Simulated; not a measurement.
# SnTiPt, r2SCAN: a self-consistent calculation at fixed positions

Program: an electronic-structure code (development build), plane waves with its own PAW datasets. The cell is a known structure type with other elements put in, at an estimated volume. It was generated, and needn't be a real material.

## Input

Lengths are in Å, energies in eV and positions fractional. Keys for the starting density, mixing and convergence are left out.

```yaml
crystal:
  lattice:
    - [0.0, 3.036278, 3.036278]
    - [3.036278, 0.0, 3.036278]
    - [3.036278, 3.036278, 0.0]
  atoms:
    - { symbol: Sn, position: [0.25, 0.25, 0.25] }
    - { symbol: Ti, position: [0.0, 0.0, 0.0] }
    - { symbol: Pt, position: [0.5, 0.5, 0.5] }
kpoints:
  mp_grid: { grid: [5, 5, 5], shift: [0.0, 0.0, 0.0] }
magnetization:
  spin_polarized: false
scf:
  occupations: { method: fermi_dirac, width: 0.0138 }
  lower_state_search: "off"
hamiltonian:
  pseudopotentials: { kind: paw }
  xc: r2scan
basis:
  ecutwfc: 500
```

## Result

- Free energy: -21080.2748 eV per cell, -7026.7583 eV per atom (its zero depends on the PAW datasets)
- Energy extrapolated to zero smearing: -21080.2734 eV per cell
- Valence electrons: 44
- k-points at the start of the run: 10
- Spin: not polarised

Electrons near each atom are the smooth valence density's integral over a sphere (radii in Å: Sn 1.40, Ti 1.40, Pt 1.40). The spheres may overlap, only waves up to 11 Å⁻¹ are summed, and the values aren't ionic charges.

| Atom | Electrons |
|---|---|
| Sn 1 | 12.85 |
| Ti 2 | 10.88 |
| Pt 3 | 17.20 |

Long-wave Fourier components of the smooth valence density, as the integral over the cell of the density times exp(-iG·r), in electrons:

| h k l | d, Å | Re | Im |
|---|---|---|---|
| 0 0 1 | 3.506 | -4.29 | -9.20 |
| 0 1 0 | 3.506 | -4.29 | -9.20 |
| 1 0 0 | 3.506 | -4.29 | -9.20 |
| 1 1 1 | 3.506 | -4.29 | 9.20 |
| 0 1 1 | 3.036 | 10.0 | 0.00 |
| 1 0 1 | 3.036 | 10.0 | 0.00 |
| 1 1 0 | 3.036 | 10.0 | 0.00 |
| 0 1 -1 | 2.147 | 18.1 | 0.00 |
| 1 0 -1 | 2.147 | 18.1 | 0.00 |
| 1 1 2 | 2.147 | 18.1 | 0.00 |
| 1 2 1 | 2.147 | 18.1 | 0.00 |
| 1 -1 0 | 2.147 | 18.1 | 0.00 |
| 2 1 1 | 2.147 | 18.1 | 0.00 |
| 0 1 2 | 1.831 | -1.04 | 4.52 |

This state isn't known to be the ground state.
